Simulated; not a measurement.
# NiO2H2, a composed functional: a self-consistent calculation at fixed positions

Program: an electronic-structure code (development build), plane waves with its own PAW datasets. The cell is strained, with displaced atoms. It was generated, and needn't be a real material.

## Input

Lengths are in Å, energies in eV and positions fractional. Keys for the starting density, mixing and convergence are left out.

```yaml
crystal:
  lattice:
    - [3.131927, -0.014125, 0.002355]
    - [-1.578196, 2.749304, 0.014565]
    - [0.003468, 0.026776, 4.596946]
  atoms:
    - { symbol: Ni, position: [0.004284, 0.020304, 0.003575], spin: 2.0 }
    - { symbol: O, position: [0.352891, 0.687877, 0.209755], spin: 0.0 }
    - { symbol: O, position: [0.664978, 0.337896, 0.790873], spin: 0.0 }
    - { symbol: H, position: [0.302297, 0.636712, 0.463591], spin: 0.0 }
    - { symbol: H, position: [0.656705, 0.324899, 0.543103], spin: 0.0 }
kpoints:
  mp_grid: { grid: [4, 4, 2], shift: [0, 0, 0] }
magnetization:
  spin_polarized: true
scf:
  occupations: { method: fermi_dirac, width: 0.0108 }
hamiltonian:
  pseudopotentials: { kind: paw }
  xc:
    exchange: pbe
    correlation: pbe
    exx: { coeff: 0.211, omega: 0.289 }
basis:
  ecutwfc: 420
```

## Result

The hybrid ran on the mesh above. Its free energy and density were then corrected to a 7×7×4 mesh, by adding the change that a PBE run showed between the two meshes.

- Free energy: -7003.6865 eV per cell, -1400.7373 eV per atom (its zero depends on the PAW datasets)
- Valence electrons: 32
- k-points at the start of the run: 20
- Spin: collinear
- Total spin moment of the cell: about 2.0 μB

Electrons near each atom are the smooth valence density's integral over a sphere (radii in Å: Ni 1.38, O 0.95, H 0.66). The spheres may overlap, only waves up to 11 Å⁻¹ are summed, and the values aren't ionic charges. The spin moments are the program's own, from other spheres that don't overlap.

| Atom | Electrons | Spin moment, μB |
|---|---|---|
| Ni 1 | 17.72 | 1.69 |
| O 2 | 5.74 | 0.09 |
| O 3 | 5.76 | 0.08 |
| H 4 | 0.67 | 0.00 |
| H 5 | 0.72 | 0.00 |

Long-wave Fourier components of the smooth valence density, as its integral over the cell times exp(-iG·r), in electrons:

| h k l | d, Å | Re | Im |
|---|---|---|---|
| 0 0 1 | 4.597 | 16.9 | -0.32 |
| 0 1 0 | 2.742 | 8.48 | -1.39 |
| 1 -1 0 | 2.730 | 8.27 | 1.18 |
| 1 0 0 | 2.709 | 7.80 | -0.13 |
| 0 1 1 | 2.367 | 17.8 | -2.18 |
| 1 -1 -1 | 2.352 | 4.81 | 1.28 |
| 0 1 -1 | 2.343 | 4.83 | -0.65 |
| 1 -1 1 | 2.343 | 17.6 | 1.03 |
| 1 0 1 | 2.341 | 5.03 | -0.18 |
| 1 0 -1 | 2.327 | 17.1 | -0.25 |
| 0 0 2 | 2.298 | 5.85 | -0.52 |
| 0 1 2 | 1.772 | 12.9 | -2.00 |
| 1 -1 -2 | 1.762 | 9.35 | 1.37 |
| 1 0 2 | 1.759 | 9.85 | -0.70 |

This state isn't known to be the ground state.
